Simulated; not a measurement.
# CaCuO2, PBE: a self-consistent calculation at fixed positions

Program: an electronic-structure code (development build), plane waves with its own PAW datasets. The cell is strained, with displaced atoms. It was generated, and needn't be a real material.

## Input

Lengths are in Å, energies in eV and positions fractional. Keys for the starting density, mixing and convergence are left out.

```yaml
crystal:
  lattice:
    - [3.930575, 0.135607, -0.011424]
    - [0.135607, 3.820813, 0.091118]
    - [-0.009413, 0.075078, 3.09766]
  atoms:
    - { symbol: Ca, position: [0.503759, 0.500017, 0.512299] }
    - { symbol: Cu, position: [0.007653, 0.974231, 0.032139], spin: 1.0 }
    - { symbol: O, position: [0.997534, 0.485399, 0.007454] }
    - { symbol: O, position: [0.503314, 0.995099, 0.998757] }
kpoints:
  mp_grid: { grid: [5, 5, 6], shift: [0.0, 0.5, 0.0] }
magnetization:
  spin_polarized: true
scf:
  occupations: { method: fermi_dirac }
hamiltonian:
  pseudopotentials: { kind: paw }
  xc: pbe
basis:
  ecutwfc: 420
```

## Result

- Free energy: -9578.8460 eV per cell, -2394.7115 eV per atom (its zero depends on the PAW datasets)
- Energy extrapolated to zero smearing: -9578.8349 eV per cell
- Valence electrons: 41
- k-points at the start of the run: 76
- Spin: collinear, with every site's spin moment under 0.01 μB

Electrons near each atom are the smooth valence density's integral over a sphere (radii in Å: Ca 1.40, Cu 1.40, O 0.95). The spheres may overlap, only waves up to 11 Å⁻¹ are summed, and the values aren't ionic charges.

| Atom | Electrons |
|---|---|
| Ca 1 | 8.64 |
| Cu 2 | 19.20 |
| O 3 | 5.69 |
| O 4 | 5.67 |

Long-wave Fourier components of the smooth valence density, as its integral over the cell times exp(-iG·r), in electrons:

| h k l | d, Å | Re | Im |
|---|---|---|---|
| 1 0 0 | 3.923 | 9.06 | -0.42 |
| 0 1 0 | 3.811 | 8.86 | 2.24 |
| 0 0 1 | 3.095 | 17.7 | -2.67 |
| 1 1 0 | 2.835 | 10.7 | 0.96 |
| 1 -1 0 | 2.642 | 10.1 | -2.44 |
| 0 1 1 | 2.461 | 17.7 | -0.91 |
| 1 0 -1 | 2.440 | 17.4 | 2.59 |
| 1 0 1 | 2.420 | 17.1 | -3.74 |
| 0 1 -1 | 2.347 | 16.3 | 4.44 |
| 1 1 1 | 2.122 | 1.46 | -0.91 |
| 1 1 -1 | 2.060 | 1.12 | 2.94 |
| 1 -1 -1 | 2.050 | 1.66 | -0.02 |
| 1 -1 1 | 1.972 | 0.96 | -3.67 |
| 2 0 0 | 1.962 | 20.6 | -1.28 |

This state isn't known to be the ground state.
